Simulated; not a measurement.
# Pt4Ta2Ca4, r2SCAN: a self-consistent calculation at fixed positions

Program: an electronic-structure code (development build), plane waves with its own PAW datasets. The cell is a known structure type with other elements put in, at an estimated volume. It was generated, and needn't be a real material.

## Input

Lengths are in Å, energies in eV and positions fractional. Keys for the starting density, mixing and convergence are left out.

```yaml
crystal:
  lattice:
    - [4.994985, 2.925001, 0.0]
    - [4.994985, -2.925001, 0.0]
    - [1.62286, 0.0, -7.708366]
  atoms:
    - { symbol: Pt, position: [0.26294, 0.99504, 0.99585] }
    - { symbol: Pt, position: [0.00496, 0.73706, 0.50415] }
    - { symbol: Pt, position: [0.73706, 0.00496, 0.00415] }
    - { symbol: Pt, position: [0.99504, 0.26294, 0.49585] }
    - { symbol: Ta, position: [0.1086, 0.8914, 0.75] }
    - { symbol: Ta, position: [0.8914, 0.1086, 0.25] }
    - { symbol: Ca, position: [0.48166, 0.21886, 0.64868] }
    - { symbol: Ca, position: [0.78114, 0.51834, 0.85132] }
    - { symbol: Ca, position: [0.51834, 0.78114, 0.35132] }
    - { symbol: Ca, position: [0.21886, 0.48166, 0.14868] }
kpoints:
  mp_grid: { grid: [4, 4, 3], shift: [0.0, 0.0, 0.0] }
magnetization:
  spin_polarized: false
scf:
  occupations: { method: fermi_dirac }
  lower_state_search: "off"
hamiltonian:
  pseudopotentials: { kind: paw }
  xc: r2scan
basis:
  ecutwfc: 500
```

## Result

- Free energy: -77328.5362 eV per cell, -7732.8536 eV per atom (its zero depends on the PAW datasets)
- Energy extrapolated to zero smearing: -77328.3982 eV per cell
- Valence electrons: 138
- k-points at the start of the run: 17
- Spin: not polarised

Electrons near each atom are the smooth valence density's integral over a sphere (radii in Å: Pt 1.40, Ta 1.40, Ca 1.40). The spheres may overlap, only waves up to 11 Å⁻¹ are summed, and the values aren't ionic charges.

| Atom | Electrons |
|---|---|
| Pt 1 | 17.15 |
| Pt 2 | 17.15 |
| Pt 3 | 17.15 |
| Pt 4 | 17.15 |
| Ta 5 | 11.31 |
| Ta 6 | 11.31 |
| Ca 7 | 8.46 |
| Ca 8 | 8.46 |
| Ca 9 | 8.46 |
| Ca 10 | 8.46 |

Long-wave Fourier components of the smooth valence density, as its integral over the cell times exp(-iG·r), in electrons:

| h k l | d, Å | Re | Im |
|---|---|---|---|
| 0 1 0 | 5.020 | 30.4 | 0.00 |
| 1 0 0 | 5.020 | 30.4 | 0.00 |
| 1 1 0 | 4.888 | 7.22 | 0.00 |
| 0 1 1 | 4.426 | 18.1 | 0.00 |
| 1 0 1 | 4.426 | -18.1 | 0.00 |
| 0 1 -1 | 4.017 | 21.4 | 0.00 |
| 1 0 -1 | 4.017 | -21.4 | 0.00 |
| 0 0 2 | 3.854 | 27.9 | 0.00 |
| 1 1 2 | 3.384 | 10.0 | 0.00 |
| 0 1 2 | 3.226 | 1.83 | 0.00 |
| 1 0 2 | 3.226 | 1.83 | 0.00 |
| 1 -1 0 | 2.925 | -3.69 | 0.00 |
| 0 1 -2 | 2.912 | 22.5 | 0.00 |
| 1 0 -2 | 2.912 | 22.5 | 0.00 |

This state isn't known to be the ground state.
